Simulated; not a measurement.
# Si2Se2Zr2, PBE: a self-consistent calculation at fixed positions

Program: an electronic-structure code (development build), plane waves with its own PAW datasets. The cell is a known structure type with other elements put in, then strained and with its atoms displaced. It was generated, and needn't be a real material.

## Input

Lengths are in Å, energies in eV and positions fractional. Keys for the starting density, mixing and convergence are left out.

```yaml
crystal:
  lattice:
    - [3.690992, -0.041963, 0.007068]
    - [-0.041963, 3.704938, -0.002004]
    - [0.016067, -0.004555, 8.3724]
  atoms:
    - { symbol: Si, position: [0.035672, 0.985807, 0.985318] }
    - { symbol: Si, position: [0.510475, 0.516598, 0.997174] }
    - { symbol: Se, position: [0.978325, 0.485581, 0.628646] }
    - { symbol: Se, position: [0.522978, 0.982145, 0.378565] }
    - { symbol: Zr, position: [0.022462, 0.506688, 0.260452] }
    - { symbol: Zr, position: [0.495847, 0.977111, 0.718622] }
kpoints:
  mp_grid: { grid: [5, 5, 2], shift: [0.0, 0.0, 0.0] }
magnetization:
  spin_polarized: false
scf:
  occupations: { method: fermi_dirac }
  lower_state_search: "off"
hamiltonian:
  pseudopotentials: { kind: paw }
  xc: pbe
basis:
  ecutwfc: 420
```

## Result

- Free energy: -20583.4630 eV per cell, -3430.5772 eV per atom (its zero depends on the PAW datasets)
- Energy extrapolated to zero smearing: -20583.4260 eV per cell
- Valence electrons: 64
- k-points at the start of the run: 26
- Spin: not polarised

Electrons near each atom are the smooth valence density's integral over a sphere (radii in Å: Si 1.40, Se 1.40, Zr 1.40). The spheres may overlap, only waves up to 11 Å⁻¹ are summed, and the values aren't ionic charges.

| Atom | Electrons |
|---|---|
| Si 1 | 3.38 |
| Si 2 | 3.38 |
| Se 3 | 15.24 |
| Se 4 | 15.19 |
| Zr 5 | 9.98 |
| Zr 6 | 10.07 |

Long-wave Fourier components of the smooth valence density, as the integral over the cell of the density times exp(-iG·r), in electrons:

| h k l | d, Å | Re | Im |
|---|---|---|---|
| 0 0 1 | 8.372 | -17.3 | 0.67 |
| 0 0 2 | 4.186 | -11.3 | -1.58 |
| 0 1 0 | 3.704 | -0.08 | 1.99 |
| 1 0 0 | 3.690 | -0.11 | 1.93 |
| 0 1 -1 | 3.389 | -2.22 | 3.04 |
| 0 1 1 | 3.386 | -0.22 | -3.29 |
| 1 0 1 | 3.382 | 0.47 | 0.84 |
| 1 0 -1 | 3.372 | 1.92 | -5.81 |
| 0 0 3 | 2.791 | 20.1 | 0.03 |
| 0 1 -2 | 2.776 | 3.17 | -18.7 |
| 1 0 2 | 2.773 | -1.24 | -16.9 |
| 0 1 2 | 2.773 | -0.55 | 17.3 |
| 1 0 -2 | 2.763 | -1.26 | 18.4 |
| 1 -1 0 | 2.644 | -28.2 | 2.97 |

This state isn't known to be the ground state.
